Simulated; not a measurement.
# ZnBa, r2SCAN: a self-consistent calculation at fixed positions

Program: an electronic-structure code (development build), plane waves with its own PAW datasets. The cell is a known structure type with other elements put in, at an estimated volume, with no exact symmetry. It was generated, and needn't be a real material.

## Input

Lengths are in Å, energies in eV and positions fractional. Keys for the starting density, mixing and convergence are left out.

```yaml
crystal:
  lattice:
    - [0.06905407, 3.05876372, 3.06684792]
    - [3.12319351, 0.04431499, 3.09158699]
    - [3.08826307, 3.04857236, 0.07924543]
  atoms:
    - { symbol: Zn, position: [0.44991, 0.50187, 0.456274] }
    - { symbol: Ba, position: [0.047785, 0.93358, 0.9855] }
kpoints:
  mp_grid: { grid: [5, 5, 5], shift: [0.0, 0.5, 0.0] }
magnetization:
  spin_polarized: false
scf:
  occupations: { method: cold, width: 0.1542 }
  lower_state_search: "off"
hamiltonian:
  pseudopotentials: { kind: paw }
  xc: r2scan
basis:
  ecutwfc: 500
```

## Result

- Free energy: -9288.9065 eV per cell, -4644.4532 eV per atom (its zero depends on the PAW datasets)
- Energy extrapolated to zero smearing: -9288.9032 eV per cell
- Valence electrons: 22
- k-points at the start of the run: 63
- Spin: not polarised

Electrons near each atom are the smooth valence density's integral over a sphere (radii in Å: Zn 1.40, Ba 1.40). The spheres may overlap, only waves up to 11 Å⁻¹ are summed, and the values aren't ionic charges.

| Atom | Electrons |
|---|---|
| Zn 1 | 11.33 |
| Ba 2 | 7.51 |

Long-wave Fourier components of the smooth valence density, as its integral over the cell times exp(-iG·r), in electrons:

| h k l | d, Å | Re | Im |
|---|---|---|---|
| 1 1 1 | 3.593 | -3.32 | -4.13 |
| 0 1 0 | 3.523 | -5.13 | 1.91 |
| 1 0 0 | 3.486 | -4.52 | -4.13 |
| 0 0 1 | 3.470 | -4.48 | -2.09 |
| 0 1 1 | 3.070 | 11.3 | 3.92 |
| 1 1 0 | 3.038 | 11.5 | 2.96 |
| 1 0 1 | 3.031 | 10.4 | 4.09 |
| 1 2 1 | 2.197 | 6.98 | 4.54 |
| 1 1 2 | 2.168 | 5.83 | 5.53 |
| 2 1 1 | 2.165 | 5.65 | 5.14 |
| 1 -1 0 | 2.145 | 7.39 | 1.26 |
| 0 1 -1 | 2.127 | 7.66 | -1.47 |
| 1 0 -1 | 2.124 | 7.87 | -0.23 |
| 1 2 2 | 1.873 | -3.54 | -4.06 |

This state isn't known to be the ground state.
